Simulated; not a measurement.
# Rh2YSi2, PBE: a self-consistent calculation at fixed positions

Program: an electronic-structure code (development build), plane waves with its own PAW datasets. The cell is strained, with displaced atoms. It was generated, and needn't be a real material.

## Input

Lengths are in Å, energies in eV and positions fractional. Keys for the starting density, mixing and convergence are left out.

```yaml
crystal:
  lattice:
    - [-0.022947, 3.995848, -0.052558]
    - [4.008687, -0.022947, 0.032935]
    - [1.952346, 2.051119, -5.086128]
  atoms:
    - { symbol: Rh, position: [0.748624, 0.259091, 0.514607] }
    - { symbol: Rh, position: [0.244928, 0.737756, 0.509165] }
    - { symbol: "Y", position: [0.992092, 0.966974, 0.017094] }
    - { symbol: Si, position: [0.402983, 0.367191, 0.252426] }
    - { symbol: Si, position: [0.619418, 0.627302, 0.74949] }
kpoints:
  mp_grid: { grid: [5, 5, 4], shift: [0.5, 0.5, 0.0] }
magnetization:
  spin_polarized: false
scf:
  occupations: { method: fermi_dirac, width: 0.0126 }
  lower_state_search: "off"
hamiltonian:
  pseudopotentials: { kind: paw }
  xc: pbe
basis:
  ecutwfc: 420
```

## Result

- Free energy: -17931.4095 eV per cell, -3586.2819 eV per atom (its zero depends on the PAW datasets)
- Energy extrapolated to zero smearing: -17931.4090 eV per cell
- Valence electrons: 53
- k-points at the start of the run: 51
- Spin: not polarised

Electrons near each atom are the smooth valence density's integral over a sphere (radii in Å: Rh 1.40, Y 1.40, Si 1.40). The spheres may overlap, only waves up to 11 Å⁻¹ are summed, and the values aren't ionic charges.

| Atom | Electrons |
|---|---|
| Rh 1 | 16.66 |
| Rh 2 | 16.65 |
| Y 3 | 8.88 |
| Si 4 | 3.87 |
| Si 5 | 4.04 |

Long-wave Fourier components of the smooth valence density, as its integral over the cell times exp(-iG·r), in electrons:

| h k l | d, Å | Re | Im |
|---|---|---|---|
| 0 0 1 | 5.074 | -20.5 | 1.27 |
| 1 0 1 | 3.750 | 3.64 | -0.17 |
| 0 1 0 | 3.748 | 2.29 | 1.31 |
| 0 1 1 | 3.708 | 6.04 | 0.50 |
| 1 0 0 | 3.685 | 4.05 | 0.53 |
| 1 -1 0 | 2.845 | -13.8 | -1.16 |
| 1 1 1 | 2.814 | -13.6 | 1.51 |
| 1 0 2 | 2.615 | 6.27 | -0.92 |
| 0 1 -1 | 2.606 | 6.07 | 1.47 |
| 0 1 2 | 2.565 | 3.30 | 0.24 |
| 1 0 -1 | 2.550 | 5.05 | 0.62 |
| 0 0 2 | 2.537 | 20.8 | -3.60 |
| 1 -1 1 | 2.514 | 21.8 | -2.21 |
| 1 1 2 | 2.468 | 21.3 | -1.91 |

This state isn't known to be the ground state.
